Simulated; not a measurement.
# As2O6Ba6B2, a composed functional: a self-consistent calculation at fixed positions

Program: an electronic-structure code (development build), plane waves with its own PAW datasets. The cell matches entry 8103921 of the Crystallography Open Database, at 0.980 times its volume per atom.

## Input

Lengths are in Å, energies in eV and positions fractional. Keys for the starting density, mixing and convergence are left out.

```yaml
crystal:
  lattice:
    - [5.490669, 0.0, 0.0]
    - [-2.745334, 4.75506, 0.0]
    - [0.0, 0.0, 13.514117]
  atoms:
    - { symbol: As, position: [0.0, 0.0, 0.0] }
    - { symbol: As, position: [0.0, 0.0, 0.5] }
    - { symbol: O, position: [0.5225, 0.045, 0.25] }
    - { symbol: O, position: [0.4775, 0.5225, 0.75] }
    - { symbol: O, position: [0.955, 0.4775, 0.25] }
    - { symbol: O, position: [0.4775, 0.955, 0.75] }
    - { symbol: O, position: [0.5225, 0.4775, 0.25] }
    - { symbol: O, position: [0.045, 0.5225, 0.75] }
    - { symbol: Ba, position: [0.33333, 0.66667, 0.09945] }
    - { symbol: Ba, position: [0.66666, 0.33333, 0.59945] }
    - { symbol: Ba, position: [0.33333, 0.66667, 0.40055] }
    - { symbol: Ba, position: [0.66667, 0.33334, 0.90055] }
    - { symbol: B, position: [0.33333, 0.66667, 0.75] }
    - { symbol: B, position: [0.66666, 0.33333, 0.25] }
    - { symbol: Ba, position: [0.0, 0.0, 0.25] }
    - { symbol: Ba, position: [0.0, 0.0, 0.75] }
kpoints:
  mp_grid: { grid: [4, 4, 2], shift: [0.0, 0.0, 0.0] }
magnetization:
  spin_polarized: false
scf:
  occupations: { method: methfessel_paxton, width: 0.0378 }
  lower_state_search: "off"
hamiltonian:
  pseudopotentials: { kind: paw }
  xc: { exchange: { slater: 0.4, b88: 0.6 }, correlation: vwn5 }
basis:
  ecutwfc: 420
```

## Result

- Free energy: -49057.3616 eV per cell, -3066.0851 eV per atom (its zero depends on the PAW datasets)
- Energy extrapolated to zero smearing: -49057.3616 eV per cell
- Valence electrons: 132
- k-points at the start of the run: 8
- Spin: not polarised

Electrons near each atom are the smooth valence density's integral over a sphere (radii in Å: As 1.40, O 0.95, Ba 1.40, B 1.15). The spheres may overlap, only waves up to 11 Å⁻¹ are summed, and the values aren't ionic charges.

| Atom | Electrons |
|---|---|
| As 1 | 14.11 |
| As 2 | 14.11 |
| O 3 | 5.88 |
| O 4 | 5.88 |
| O 5 | 5.88 |
| O 6 | 5.88 |
| O 7 | 5.88 |
| O 8 | 5.88 |
| Ba 9 | 7.38 |
| Ba 10 | 7.38 |
| Ba 11 | 7.38 |
| Ba 12 | 7.38 |
| B 13 | 5.45 |
| B 14 | 5.45 |
| Ba 15 | 7.44 |
| Ba 16 | 7.44 |

Long-wave Fourier components of the smooth valence density, as the integral over the cell of the density times exp(-iG·r), in electrons:

| h k l | d, Å | Re | Im |
|---|---|---|---|
| 0 0 2 | 6.757 | -17.5 | 0.00 |
| 1 0 0 | 4.755 | 12.8 | 0.00 |
| 1 -1 0 | 4.755 | 12.8 | 0.00 |
| 0 1 0 | 4.755 | 12.8 | 0.00 |
| 1 0 1 | 4.486 | -2.62 | 0.00 |
| 1 0 -1 | 4.486 | 2.62 | 0.00 |
| 1 -1 1 | 4.486 | 2.62 | 0.00 |
| 1 -1 -1 | 4.486 | -2.62 | 0.00 |
| 0 1 1 | 4.486 | 2.62 | 0.00 |
| 0 1 -1 | 4.486 | -2.62 | 0.00 |
| 0 1 2 | 3.889 | 22.7 | 0.00 |
| 0 1 -2 | 3.889 | 22.7 | 0.00 |
| 1 0 2 | 3.889 | 22.7 | 0.00 |
| 1 0 -2 | 3.889 | 22.7 | 0.00 |

This state isn't known to be the ground state.
